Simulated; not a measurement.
# NZr, r2SCAN: a self-consistent calculation at fixed positions

Program: an electronic-structure code (development build), plane waves with its own PAW datasets. The cell matches entry 1539488 of the Crystallography Open Database, at 0.982 times its volume per atom.

## Input

Lengths are in Å, energies in eV and positions fractional. Keys for the starting density, mixing and convergence are left out.

```yaml
crystal:
  lattice:
    - [0.0, 2.28635504, 2.28635504]
    - [2.28635504, 0.0, 2.28635504]
    - [2.28635504, 2.28635504, 0.0]
  atoms:
    - { symbol: "N", position: [0.0, 0.0, 0.0] }
    - { symbol: Zr, position: [0.5, 0.5, 0.5] }
kpoints:
  mp_grid: { grid: [7, 7, 7], shift: [0.0, 0.0, 0.0] }
magnetization:
  spin_polarized: false
scf:
  occupations: { method: methfessel_paxton, width: 0.1338 }
  lower_state_search: "off"
hamiltonian:
  pseudopotentials: { kind: paw }
  xc: r2scan
basis:
  ecutwfc: 500
```

## Result

- Free energy: -4583.7026 eV per cell, -2291.8513 eV per atom (its zero depends on the PAW datasets)
- Energy extrapolated to zero smearing: -4583.7031 eV per cell
- Valence electrons: 17
- k-points at the start of the run: 20
- Spin: not polarised

Electrons near each atom are the smooth valence density's integral over a sphere (radii in Å: N 1.02, Zr 1.40). The spheres may overlap, only waves up to 11 Å⁻¹ are summed, and the values aren't ionic charges.

| Atom | Electrons |
|---|---|
| N 1 | 5.03 |
| Zr 2 | 10.34 |

Long-wave Fourier components of the smooth valence density, as its integral over the cell times exp(-iG·r), in electrons:

| h k l | d, Å | Re | Im |
|---|---|---|---|
| 0 1 0 | 2.640 | -1.95 | 0.00 |
| 1 0 0 | 2.640 | -1.95 | 0.00 |
| 1 1 1 | 2.640 | -1.95 | 0.00 |
| 0 0 1 | 2.640 | -1.95 | 0.00 |
| 0 1 1 | 2.286 | 6.66 | 0.00 |
| 1 0 1 | 2.286 | 6.66 | 0.00 |
| 1 1 0 | 2.286 | 6.66 | 0.00 |
| 1 1 2 | 1.617 | 3.09 | 0.00 |
| 1 2 1 | 1.617 | 3.09 | 0.00 |
| 1 -1 0 | 1.617 | 3.09 | 0.00 |
| 2 1 1 | 1.617 | 3.09 | 0.00 |
| 0 1 -1 | 1.617 | 3.09 | 0.00 |
| 1 0 -1 | 1.617 | 3.09 | 0.00 |
| 0 2 1 | 1.379 | -0.23 | 0.00 |

This state isn't known to be the ground state.
